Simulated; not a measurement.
# Sn8S16, a composed functional: a self-consistent calculation at fixed positions

Program: an electronic-structure code (development build), plane waves with its own PAW datasets. The cell is disordered. It was generated, and needn't be a real material.

## Input

Lengths are in Å, energies in eV and positions fractional. Keys for the starting density, mixing and convergence are left out.

```yaml
crystal:
  lattice:
    - [8.184921, 1.620932, -1.446708]
    - [1.224294, 8.63992, 2.330548]
    - [2.339711, 0.367355, 7.43219]
  atoms:
    - { symbol: Sn, position: [0.70519, 0.898288, 0.645015] }
    - { symbol: Sn, position: [0.870491, 0.006383, 0.198838] }
    - { symbol: Sn, position: [0.012424, 0.663254, 0.876527] }
    - { symbol: Sn, position: [0.240501, 0.546359, 0.296495] }
    - { symbol: Sn, position: [0.112037, 0.227308, 0.427526] }
    - { symbol: Sn, position: [0.364737, 0.925786, 0.334235] }
    - { symbol: Sn, position: [0.877924, 0.216247, 0.782799] }
    - { symbol: Sn, position: [0.302857, 0.913519, 0.746787] }
    - { symbol: S, position: [0.699547, 0.560469, 0.702148] }
    - { symbol: S, position: [0.754514, 0.277711, 0.411779] }
    - { symbol: S, position: [0.002146, 0.325247, 0.056822] }
    - { symbol: S, position: [0.528688, 0.347702, 0.709065] }
    - { symbol: S, position: [0.290161, 0.638015, 0.610097] }
    - { symbol: S, position: [0.384751, 0.272797, 0.156127] }
    - { symbol: S, position: [0.680123, 0.341984, 0.065791] }
    - { symbol: S, position: [0.567141, 0.91147, 0.004195] }
    - { symbol: S, position: [0.449502, 0.191565, 0.50733] }
    - { symbol: S, position: [0.890331, 0.533684, 0.249437] }
    - { symbol: S, position: [0.274012, 0.127461, 0.964649] }
    - { symbol: S, position: [0.13036, 0.399736, 0.711509] }
    - { symbol: S, position: [0.570288, 0.59677, 0.202231] }
    - { symbol: S, position: [0.939101, 0.676121, 0.480787] }
    - { symbol: S, position: [0.408006, 0.567926, 0.938256] }
    - { symbol: S, position: [0.047141, 0.909558, 0.531179] }
kpoints:
  mp_grid: { grid: [3, 2, 3], shift: [0.0, 0.5, 0.5] }
magnetization:
  spin_polarized: false
scf:
  occupations: { method: fermi_dirac }
  lower_state_search: "off"
hamiltonian:
  pseudopotentials: { kind: paw }
  xc: { exchange: { slater: 0.75, rpw86: 0.25 }, correlation: lyp }
basis:
  ecutwfc: 420
```

## Result

- Free energy: -60960.4942 eV per cell, -2540.0206 eV per atom (its zero depends on the PAW datasets)
- Energy extrapolated to zero smearing: -60960.2242 eV per cell
- Valence electrons: 208
- k-points at the start of the run: 9
- Spin: not polarised

Electrons near each atom are the smooth valence density's integral over a sphere (radii in Å: Sn 1.40, S 1.32). The spheres may overlap, only waves up to 11 Å⁻¹ are summed, and the values aren't ionic charges.

| Atom | Electrons |
|---|---|
| Sn 1 | 12.06 |
| Sn 2 | 11.99 |
| Sn 3 | 12.03 |
| Sn 4 | 12.06 |
| Sn 5 | 12.15 |
| Sn 6 | 12.06 |
| Sn 7 | 12.06 |
| Sn 8 | 12.07 |
| S 9 | 5.00 |
| S 10 | 5.00 |
| S 11 | 5.09 |
| S 12 | 4.93 |
| S 13 | 5.09 |
| S 14 | 5.05 |
| S 15 | 5.03 |
| S 16 | 5.00 |
| S 17 | 5.05 |
| S 18 | 5.06 |
| S 19 | 5.01 |
| S 20 | 5.06 |
| S 21 | 4.96 |
| S 22 | 5.08 |
| S 23 | 5.04 |
| S 24 | 5.19 |

Long-wave Fourier components of the smooth valence density, as its integral over the cell times exp(-iG·r), in electrons:

| h k l | d, Å | Re | Im |
|---|---|---|---|
| 0 1 0 | 8.271 | 5.80 | -4.37 |
| 1 0 0 | 8.143 | 13.6 | -11.2 |
| 0 0 1 | 7.349 | -12.5 | 4.13 |
| 1 1 0 | 6.659 | -1.16 | -3.50 |
| 0 1 1 | 6.599 | -18.8 | 2.78 |
| 1 1 1 | 5.854 | 8.97 | 0.85 |
| 1 0 1 | 5.601 | -10.4 | 11.1 |
| 1 0 -1 | 5.322 | 7.07 | 7.01 |
| 1 -1 0 | 5.210 | -12.8 | 12.0 |
| 0 1 -1 | 4.806 | -1.49 | -4.97 |
| 1 -1 -1 | 4.617 | -11.2 | 6.99 |
| 1 1 -1 | 4.346 | 1.26 | 2.23 |
| 1 2 1 | 4.236 | 13.0 | -12.8 |
| 0 2 1 | 4.201 | -4.18 | -26.8 |

This state isn't known to be the ground state.
